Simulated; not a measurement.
# Os2O4, r2SCAN +U: a self-consistent calculation at fixed positions

Program: an electronic-structure code (development build), plane waves with its own PAW datasets. The cell is a known structure type with other elements put in, at an estimated volume. It was generated, and needn't be a real material.

## Input

Lengths are in Å, energies in eV and positions fractional. Keys for the starting density, mixing and convergence are left out.

```yaml
crystal:
  lattice:
    - [4.54021491, 0.0, 0.0]
    - [0.0, 4.54021491, 0.0]
    - [0.0, 0.0, 2.98451788]
  atoms:
    - { symbol: Os, position: [0.0, 0.0, 0.0], spin: 4.0 }
    - { symbol: Os, position: [0.5, 0.5, 0.5], spin: 4.0 }
    - { symbol: O, position: [0.304, 0.304, 0.0] }
    - { symbol: O, position: [0.696, 0.696, 0.0] }
    - { symbol: O, position: [0.804, 0.196, 0.5] }
    - { symbol: O, position: [0.196, 0.804, 0.5] }
kpoints:
  mp_grid: { grid: [4, 4, 6], shift: [0.5, 0.5, 0.5] }
magnetization:
  spin_polarized: true
scf:
  occupations: { method: fermi_dirac }
hamiltonian:
  pseudopotentials: { kind: paw }
  xc: r2scan
  hubbard:
    projectors: all-electron-ortho-atomic
    sites: [{ species: Os, l: d, u_eff: 3.12 }]
basis:
  ecutwfc: 500
```

## Result

- Free energy: -25060.0545 eV per cell, -4176.6758 eV per atom (its zero depends on the PAW datasets)
- Energy extrapolated to zero smearing: -25060.0542 eV per cell
- Valence electrons: 56
- k-points at the start of the run: 48 (the crystal's symmetry wasn't imposed)
- Spin: collinear
- Total spin moment of the cell: about 0.0 μB

Electrons near each atom are the smooth valence density's integral over a sphere (radii in Å: Os 1.40, O 0.95). The spheres may overlap, only waves up to 11 Å⁻¹ are summed, and the values aren't ionic charges. The spin moments are the program's own, from other spheres that don't overlap.

| Atom | Electrons | Spin moment, μB |
|---|---|---|
| Os 1 | 15.67 | -0.91 |
| Os 2 | 15.67 | 0.91 |
| O 3 | 5.92 | 0.02 |
| O 4 | 5.92 | 0.02 |
| O 5 | 5.92 | -0.02 |
| O 6 | 5.92 | -0.02 |

Long-wave Fourier components of the smooth valence density, as its integral over the cell times exp(-iG·r), in electrons:

| h k l | d, Å | Re | Im |
|---|---|---|---|
| 1 1 0 | 3.210 | 21.0 | 0.00 |
| 1 -1 0 | 3.210 | 21.0 | 0.00 |
| 0 1 1 | 2.494 | 9.36 | 0.00 |
| 0 1 -1 | 2.494 | 9.36 | 0.00 |
| 1 0 1 | 2.494 | 9.36 | 0.00 |
| 1 0 -1 | 2.494 | 9.36 | 0.00 |
| 0 2 0 | 2.270 | 1.83 | 0.00 |
| 2 0 0 | 2.270 | 1.83 | 0.00 |
| 1 1 1 | 2.186 | -12.0 | 0.00 |
| 1 1 -1 | 2.186 | -12.0 | 0.00 |
| 1 -1 1 | 2.186 | 12.0 | 0.00 |
| 1 -1 -1 | 2.186 | 12.0 | 0.00 |
| 1 2 0 | 2.030 | 7.58 | 0.00 |
| 1 -2 0 | 2.030 | -7.58 | 0.00 |

This state isn't known to be the ground state.
